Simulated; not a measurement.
# ZnP2K4, PBE: a self-consistent calculation at fixed positions

Program: an electronic-structure code (development build), plane waves with its own PAW datasets. The cell matches entry 7222947 of the Crystallography Open Database, at 1.042 times its volume per atom.

## Input

Lengths are in Å, energies in eV and positions fractional. Keys for the starting density, mixing and convergence are left out.

```yaml
crystal:
  lattice:
    - [5.74312, 0.0, 0.0]
    - [-2.87156, 4.97369, 0.0]
    - [0.0, -3.31579, 8.821865]
  atoms:
    - { symbol: Zn, position: [0.0, 0.0, 0.0] }
    - { symbol: P, position: [0.0845, 0.169, 0.2535] }
    - { symbol: P, position: [0.9155, 0.831, 0.7465] }
    - { symbol: K, position: [0.3894, 0.7788, 0.1682] }
    - { symbol: K, position: [0.6106, 0.2212, 0.8318] }
    - { symbol: K, position: [0.2086, 0.4172, 0.6258] }
    - { symbol: K, position: [0.7914, 0.5828, 0.3742] }
kpoints:
  mp_grid: { grid: [4, 4, 2], shift: [0.0, 0.0, 0.0] }
magnetization:
  spin_polarized: false
scf:
  occupations: { method: fermi_dirac }
  lower_state_search: "off"
hamiltonian:
  pseudopotentials: { kind: paw }
  xc: pbe
basis:
  ecutwfc: 420
```

## Result

- Free energy: -10984.4456 eV per cell, -1569.2065 eV per atom (its zero depends on the PAW datasets)
- Energy extrapolated to zero smearing: -10984.4437 eV per cell
- Valence electrons: 58
- k-points at the start of the run: 14
- Spin: not polarised

Electrons near each atom are the smooth valence density's integral over a sphere (radii in Å: Zn 1.40, P 1.39, K 1.40). The spheres may overlap, only waves up to 11 Å⁻¹ are summed, and the values aren't ionic charges.

| Atom | Electrons |
|---|---|
| Zn 1 | 11.41 |
| P 2 | 4.37 |
| P 3 | 4.37 |
| K 4 | 7.84 |
| K 5 | 7.84 |
| K 6 | 7.82 |
| K 7 | 7.82 |

Long-wave Fourier components of the smooth valence density, as its integral over the cell times exp(-iG·r), in electrons:

| h k l | d, Å | Re | Im |
|---|---|---|---|
| 0 0 1 | 8.822 | 7.74 | 0.00 |
| 0 1 -1 | 4.888 | 9.69 | 0.00 |
| 1 0 0 | 4.888 | 9.69 | 0.00 |
| 1 -1 0 | 4.888 | 9.69 | 0.00 |
| 0 1 0 | 4.656 | 4.30 | 0.00 |
| 1 0 -1 | 4.656 | 4.30 | 0.00 |
| 1 -1 1 | 4.656 | 4.30 | 0.00 |
| 0 0 2 | 4.411 | -4.01 | 0.00 |
| 1 0 1 | 3.976 | 1.07 | 0.00 |
| 1 -1 -1 | 3.976 | 1.07 | 0.00 |
| 0 1 -2 | 3.976 | 1.07 | 0.00 |
| 0 1 1 | 3.625 | 27.0 | 0.00 |
| 1 0 -2 | 3.625 | 27.0 | 0.00 |
| 1 -1 2 | 3.625 | 27.0 | 0.00 |

This state isn't known to be the ground state.
